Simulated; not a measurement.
# Mg2Al2F10, PBE: a self-consistent calculation at fixed positions

Program: an electronic-structure code (development build), plane waves with its own PAW datasets. The cell is disordered. It was generated, and needn't be a real material.

## Input

Lengths are in Å, energies in eV and positions fractional. Keys for the starting density, mixing and convergence are left out.

```yaml
crystal:
  lattice:
    - [5.287772, -0.625162, 0.120649]
    - [1.040959, 5.640789, -0.429041]
    - [-0.313091, 0.550429, 5.619434]
  atoms:
    - { symbol: Mg, position: [0.195407, 0.660583, 0.70108] }
    - { symbol: Mg, position: [0.896185, 0.081076, 0.436544] }
    - { symbol: Al, position: [0.011412, 0.533643, 0.218838] }
    - { symbol: Al, position: [0.689508, 0.785282, 0.884984] }
    - { symbol: F, position: [0.827025, 0.407744, 0.737235] }
    - { symbol: F, position: [0.331496, 0.981038, 0.044686] }
    - { symbol: F, position: [0.470859, 0.220797, 0.749791] }
    - { symbol: F, position: [0.47061, 0.962247, 0.545862] }
    - { symbol: F, position: [0.013411, 0.030662, 0.887251] }
    - { symbol: F, position: [0.622329, 0.525525, 0.409245] }
    - { symbol: F, position: [0.668057, 0.171809, 0.036205] }
    - { symbol: F, position: [0.387655, 0.201596, 0.284324] }
    - { symbol: F, position: [0.410221, 0.675136, 0.169895] }
    - { symbol: F, position: [0.18679, 0.291278, 0.928238] }
kpoints:
  mp_grid: { grid: [4, 3, 3], shift: [0.0, 0.0, 0.0] }
magnetization:
  spin_polarized: false
scf:
  occupations: { method: fermi_dirac }
  lower_state_search: "off"
hamiltonian:
  pseudopotentials: { kind: paw }
  xc: pbe
basis:
  ecutwfc: 420
```

## Result

- Free energy: -12987.0438 eV per cell, -927.6460 eV per atom (its zero depends on the PAW datasets)
- Energy extrapolated to zero smearing: -12986.8389 eV per cell
- Valence electrons: 96
- k-points at the start of the run: 19
- Spin: not polarised

Electrons near each atom are the smooth valence density's integral over a sphere (radii in Å: Mg 1.40, Al 1.40, F 0.96). The spheres may overlap, only waves up to 11 Å⁻¹ are summed, and the values aren't ionic charges.

| Atom | Electrons |
|---|---|
| Mg 1 | 8.60 |
| Mg 2 | 8.46 |
| Al 3 | 1.60 |
| Al 4 | 1.59 |
| F 5 | 6.58 |
| F 6 | 6.56 |
| F 7 | 6.53 |
| F 8 | 6.58 |
| F 9 | 6.60 |
| F 10 | 6.56 |
| F 11 | 6.57 |
| F 12 | 6.53 |
| F 13 | 6.57 |
| F 14 | 6.58 |

Long-wave Fourier components of the smooth valence density, as its integral over the cell times exp(-iG·r), in electrons:

| h k l | d, Å | Re | Im |
|---|---|---|---|
| 0 1 0 | 5.740 | 10.5 | -15.4 |
| 0 0 1 | 5.649 | 4.04 | 7.36 |
| 1 0 0 | 5.310 | -11.7 | -7.72 |
| 0 1 1 | 4.055 | 7.60 | -9.61 |
| 1 1 0 | 4.027 | 7.86 | -3.15 |
| 0 1 -1 | 3.998 | 2.10 | -3.55 |
| 1 0 -1 | 3.958 | 0.03 | -22.5 |
| 1 0 1 | 3.786 | 4.53 | 1.72 |
| 1 -1 0 | 3.780 | -7.98 | -3.54 |
| 1 1 -1 | 3.317 | 1.85 | 1.35 |
| 1 1 1 | 3.243 | -7.68 | -2.03 |
| 1 -1 -1 | 3.203 | -3.54 | 9.24 |
| 1 -1 1 | 3.084 | 4.35 | -10.7 |
| 0 2 0 | 2.870 | 2.57 | -17.9 |

This state isn't known to be the ground state.
